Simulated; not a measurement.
# Ag8Se4, r2SCAN: a self-consistent calculation at fixed positions

Program: an electronic-structure code (development build), plane waves with its own PAW datasets. The cell is strained, with displaced atoms. It was generated, and needn't be a real material.

## Input

Lengths are in Å, energies in eV and positions fractional. Keys for the starting density, mixing and convergence are left out.

```yaml
crystal:
  lattice:
    - [4.316985, 0.015508, -0.025878]
    - [0.025287, 7.095828, -0.010049]
    - [-0.046398, -0.01105, 7.765822]
  atoms:
    - { symbol: Ag, position: [0.847701, 0.12904, 0.443494] }
    - { symbol: Ag, position: [0.656692, 0.883728, 0.939636] }
    - { symbol: Ag, position: [0.353828, 0.384858, 0.542928] }
    - { symbol: Ag, position: [0.109728, 0.616853, 0.03338] }
    - { symbol: Ag, position: [0.473287, 0.777304, 0.381548] }
    - { symbol: Ag, position: [0.028724, 0.222286, 0.859895] }
    - { symbol: Ag, position: [0.965281, 0.74944, 0.63376] }
    - { symbol: Ag, position: [0.537609, 0.262157, 0.137856] }
    - { symbol: Se, position: [0.098791, 0.001846, 0.155932] }
    - { symbol: Se, position: [0.403483, 0.001007, 0.642187] }
    - { symbol: Se, position: [0.600122, 0.500148, 0.862784] }
    - { symbol: Se, position: [0.876945, 0.501847, 0.33576] }
kpoints:
  mp_grid: { grid: [4, 3, 3], shift: [0.0, 0.5, 0.0] }
magnetization:
  spin_polarized: false
scf:
  occupations: { method: fermi_dirac }
  lower_state_search: "off"
hamiltonian:
  pseudopotentials: { kind: paw }
  xc: r2scan
basis:
  ecutwfc: 500
```

## Result

- Free energy: -82745.2931 eV per cell, -6895.4411 eV per atom (its zero depends on the PAW datasets)
- Energy extrapolated to zero smearing: -82745.2827 eV per cell
- Valence electrons: 216
- k-points at the start of the run: 19
- Spin: not polarised

Electrons near each atom are the smooth valence density's integral over a sphere (radii in Å: Ag 1.40, Se 1.40). The spheres may overlap, only waves up to 11 Å⁻¹ are summed, and the values aren't ionic charges.

| Atom | Electrons |
|---|---|
| Ag 1 | 18.07 |
| Ag 2 | 18.06 |
| Ag 3 | 17.98 |
| Ag 4 | 18.05 |
| Ag 5 | 18.05 |
| Ag 6 | 17.98 |
| Ag 7 | 17.99 |
| Ag 8 | 18.04 |
| Se 9 | 15.08 |
| Se 10 | 15.14 |
| Se 11 | 15.09 |
| Se 12 | 15.07 |

Long-wave Fourier components of the smooth valence density, as the integral over the cell of the density times exp(-iG·r), in electrons:

| h k l | d, Å | Re | Im |
|---|---|---|---|
| 0 0 1 | 7.765 | -0.96 | 0.52 |
| 0 1 0 | 7.096 | 3.58 | -0.89 |
| 0 1 -1 | 5.245 | 1.03 | -3.01 |
| 0 1 1 | 5.231 | -7.42 | 0.41 |
| 1 0 0 | 4.317 | 1.60 | 6.76 |
| 0 0 2 | 3.883 | 27.0 | 5.72 |
| 1 0 -1 | 3.792 | 3.31 | 3.21 |
| 1 0 1 | 3.754 | 8.91 | 3.05 |
| 1 1 0 | 3.700 | -0.88 | 3.38 |
| 1 -1 0 | 3.676 | 1.26 | -0.71 |
| 0 2 0 | 3.548 | -2.35 | 1.15 |
| 0 1 -2 | 3.410 | -2.11 | 20.0 |
| 0 1 2 | 3.402 | -4.40 | -11.8 |
| 1 1 -1 | 3.355 | 2.95 | 18.0 |

This state isn't known to be the ground state.
